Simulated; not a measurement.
# NbAg3, PBE with spin-orbit coupling: a self-consistent calculation at fixed positions

Program: an electronic-structure code (development build), plane waves with its own PAW datasets. The cell is a known structure type with other elements put in, then strained and with its atoms displaced. It was generated, and needn't be a real material.

## Input

Lengths are in Å, energies in eV and positions fractional. Keys for the starting density, mixing and convergence are left out.

```yaml
crystal:
  lattice:
    - [4.107513, 0.077386, -0.047314]
    - [0.077386, 4.276647, 0.044938]
    - [-0.047314, 0.044938, 4.40064]
  atoms:
    - { symbol: Nb, position: [0.989305, 0.963269, 0.930815] }
    - { symbol: Ag, position: [0.091737, 0.444547, 0.483511] }
    - { symbol: Ag, position: [0.42243, 0.031357, 0.589196] }
    - { symbol: Ag, position: [0.445745, 0.59121, 0.964067] }
kpoints:
  mp_grid: { grid: [5, 4, 4], shift: [0.0, 0.0, 0.5] }
magnetization:
  noncollinear: true
  spin_orbit: true
scf:
  occupations: { method: fermi_dirac }
hamiltonian:
  pseudopotentials: { kind: paw_fr }
  xc: pbe
basis:
  ecutwfc: 420
```

## Result

- Free energy: -27326.5637 eV per cell, -6831.6409 eV per atom (its zero depends on the PAW datasets)
- Energy extrapolated to zero smearing: -27326.4932 eV per cell
- Valence electrons: 70
- k-points at the start of the run: 40
- Spin: spinor wavefunctions, with every site's spin moment under 0.01 μB

Electrons near each atom are the smooth valence density's integral over a sphere (radii in Å: Nb 1.40, Ag 1.40). The spheres may overlap, only waves up to 11 Å⁻¹ are summed, and the values aren't ionic charges.

| Atom | Electrons |
|---|---|
| Nb 1 | 11.34 |
| Ag 2 | 18.38 |
| Ag 3 | 18.63 |
| Ag 4 | 18.37 |

Long-wave Fourier components of the smooth valence density, as its integral over the cell times exp(-iG·r), in electrons:

| h k l | d, Å | Re | Im |
|---|---|---|---|
| 0 0 1 | 4.399 | -5.04 | 14.1 |
| 0 1 0 | 4.274 | -3.40 | 2.20 |
| 1 0 0 | 4.105 | -5.98 | -19.8 |
| 0 1 1 | 3.099 | -4.39 | 23.3 |
| 1 0 -1 | 3.036 | -9.86 | 15.0 |
| 0 1 -1 | 3.033 | -1.70 | 6.28 |
| 1 1 0 | 3.017 | -5.73 | -1.79 |
| 1 0 1 | 2.967 | -3.43 | 1.22 |
| 1 -1 0 | 2.907 | -3.03 | 10.7 |
| 1 1 -1 | 2.490 | 32.0 | -0.86 |
| 1 1 1 | 2.486 | 35.5 | -0.70 |
| 1 -1 -1 | 2.460 | 21.3 | 4.74 |
| 1 -1 1 | 2.392 | 26.2 | 4.41 |
| 0 0 2 | 2.200 | 24.5 | 1.02 |

This state isn't known to be the ground state.
